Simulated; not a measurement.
# CeIn5Co, a composed functional: a self-consistent calculation at fixed positions

Program: an electronic-structure code (development build), plane waves with its own PAW datasets. The cell matches entry 1524640 of the Crystallography Open Database, at 1.034 times its volume per atom.

## Input

Lengths are in Å, energies in eV and positions fractional. Keys for the starting density, mixing and convergence are left out.

```yaml
crystal:
  lattice:
    - [4.6519, 0.0, 0.0]
    - [0.0, 4.6519, 0.0]
    - [0.0, 0.0, 7.623414]
  atoms:
    - { symbol: Ce, position: [0.0, 0.0, 0.0] }
    - { symbol: In, position: [0.0, 0.5, 0.3103] }
    - { symbol: In, position: [0.5, 0.0, 0.3103] }
    - { symbol: In, position: [0.0, 0.5, 0.6897] }
    - { symbol: In, position: [0.5, 0.0, 0.6897] }
    - { symbol: Co, position: [0.0, 0.0, 0.5] }
    - { symbol: In, position: [0.5, 0.5, 0.0] }
kpoints:
  mp_grid: { grid: [4, 4, 3], shift: [0.5, 0.5, 0.0] }
magnetization:
  spin_polarized: false
scf:
  occupations: { method: fermi_dirac }
  lower_state_search: "off"
hamiltonian:
  pseudopotentials: { kind: paw }
  xc:
    exchange: { pbe: { weight: 1.0, kappa: 1.086, mu: 0.2267 } }
    correlation: lyp
basis:
  ecutwfc: 420
```

## Result

- Free energy: -39739.8356 eV per cell, -5677.1194 eV per atom (its zero depends on the PAW datasets)
- Energy extrapolated to zero smearing: -39739.7023 eV per cell
- Valence electrons: 94
- k-points at the start of the run: 6
- Spin: not polarised

Electrons near each atom are the smooth valence density's integral over a sphere (radii in Å: Ce 1.40, In 1.40, Co 1.39). The spheres may overlap, only waves up to 11 Å⁻¹ are summed, and the values aren't ionic charges.

| Atom | Electrons |
|---|---|
| Ce 1 | 9.40 |
| In 2 | 11.54 |
| In 3 | 11.54 |
| In 4 | 11.54 |
| In 5 | 11.54 |
| Co 6 | 16.58 |
| In 7 | 11.54 |

Long-wave Fourier components of the smooth valence density, as its integral over the cell times exp(-iG·r), in electrons:

| h k l | d, Å | Re | Im |
|---|---|---|---|
| 0 0 1 | 7.623 | -11.6 | 0.00 |
| 0 1 0 | 4.652 | 12.7 | 0.00 |
| 1 0 0 | 4.652 | 12.7 | 0.00 |
| 0 1 1 | 3.971 | -16.9 | 0.00 |
| 0 1 -1 | 3.971 | -16.9 | 0.00 |
| 1 0 1 | 3.971 | -16.9 | 0.00 |
| 1 0 -1 | 3.971 | -16.9 | 0.00 |
| 0 0 2 | 3.812 | 3.26 | 0.00 |
| 1 1 0 | 3.289 | -6.12 | 0.00 |
| 1 -1 0 | 3.289 | -6.12 | 0.00 |
| 1 1 1 | 3.020 | 10.7 | 0.00 |
| 1 1 -1 | 3.020 | 10.7 | 0.00 |
| 1 -1 1 | 3.020 | 10.7 | 0.00 |
| 1 -1 -1 | 3.020 | 10.7 | 0.00 |

This state isn't known to be the ground state.
